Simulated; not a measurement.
# F8Pt2Ag4, PBE: a self-consistent calculation at fixed positions

Program: an electronic-structure code (development build), plane waves with its own PAW datasets. The cell is a known structure type with other elements put in, at an estimated volume. It was generated, and needn't be a real material.

## Input

Lengths are in Å, energies in eV and positions fractional. Keys for the starting density, mixing and convergence are left out.

```yaml
crystal:
  lattice:
    - [4.312323, 3.441565, 0.0]
    - [4.312323, -3.441565, 0.0]
    - [0.0, 0.0, -6.906214]
  atoms:
    - { symbol: F, position: [0.7716, 0.7716, 0.0] }
    - { symbol: F, position: [0.7284, 0.7284, 0.5] }
    - { symbol: F, position: [0.2284, 0.2284, 0.0] }
    - { symbol: F, position: [0.2716, 0.2716, 0.5] }
    - { symbol: Pt, position: [0.0, 0.0, 0.0] }
    - { symbol: Pt, position: [0.5, 0.5, 0.5] }
    - { symbol: Ag, position: [0.9777, 0.5223, 0.75] }
    - { symbol: Ag, position: [0.5223, 0.9777, 0.25] }
    - { symbol: Ag, position: [0.0223, 0.4777, 0.25] }
    - { symbol: Ag, position: [0.4777, 0.0223, 0.75] }
    - { symbol: F, position: [0.815, 0.185, 0.794] }
    - { symbol: F, position: [0.685, 0.315, 0.294] }
    - { symbol: F, position: [0.185, 0.815, 0.206] }
    - { symbol: F, position: [0.315, 0.685, 0.706] }
kpoints:
  mp_grid: { grid: [4, 4, 3], shift: [0.5, 0.5, 0.5] }
magnetization:
  spin_polarized: false
scf:
  occupations: { method: fermi_dirac }
  lower_state_search: "off"
hamiltonian:
  pseudopotentials: { kind: paw }
  xc: pbe
basis:
  ecutwfc: 420
```

## Result

- Free energy: -61864.8704 eV per cell, -4418.9193 eV per atom (its zero depends on the PAW datasets)
- Energy extrapolated to zero smearing: -61864.8701 eV per cell
- Valence electrons: 168
- k-points at the start of the run: 12
- Spin: not polarised

Electrons near each atom are the smooth valence density's integral over a sphere (radii in Å: F 0.96, Pt 1.40, Ag 1.40). The spheres may overlap, only waves up to 11 Å⁻¹ are summed, and the values aren't ionic charges.

| Atom | Electrons |
|---|---|
| F 1 | 6.71 |
| F 2 | 6.71 |
| F 3 | 6.71 |
| F 4 | 6.71 |
| Pt 5 | 17.47 |
| Pt 6 | 17.47 |
| Ag 7 | 17.94 |
| Ag 8 | 17.94 |
| Ag 9 | 17.94 |
| Ag 10 | 17.94 |
| F 11 | 6.75 |
| F 12 | 6.75 |
| F 13 | 6.75 |
| F 14 | 6.75 |

Long-wave Fourier components of the smooth valence density, as its integral over the cell times exp(-iG·r), in electrons:

| h k l | d, Å | Re | Im |
|---|---|---|---|
| 1 1 0 | 4.312 | -32.8 | 0.00 |
| 0 1 1 | 4.244 | 33.2 | 0.00 |
| 0 1 -1 | 4.244 | 33.2 | 0.00 |
| 1 0 1 | 4.244 | 33.2 | 0.00 |
| 1 0 -1 | 4.244 | 33.2 | 0.00 |
| 0 0 2 | 3.453 | -28.0 | 0.00 |
| 1 -1 0 | 3.442 | -22.0 | 0.00 |
| 1 -1 1 | 3.080 | -0.85 | 0.00 |
| 1 -1 -1 | 3.080 | 0.85 | 0.00 |
| 0 1 2 | 2.906 | 9.98 | 0.00 |
| 0 1 -2 | 2.906 | -9.98 | 0.00 |
| 1 0 2 | 2.906 | -9.98 | 0.00 |
| 1 0 -2 | 2.906 | 9.98 | 0.00 |
| 1 1 2 | 2.695 | 29.3 | 0.00 |

This state isn't known to be the ground state.
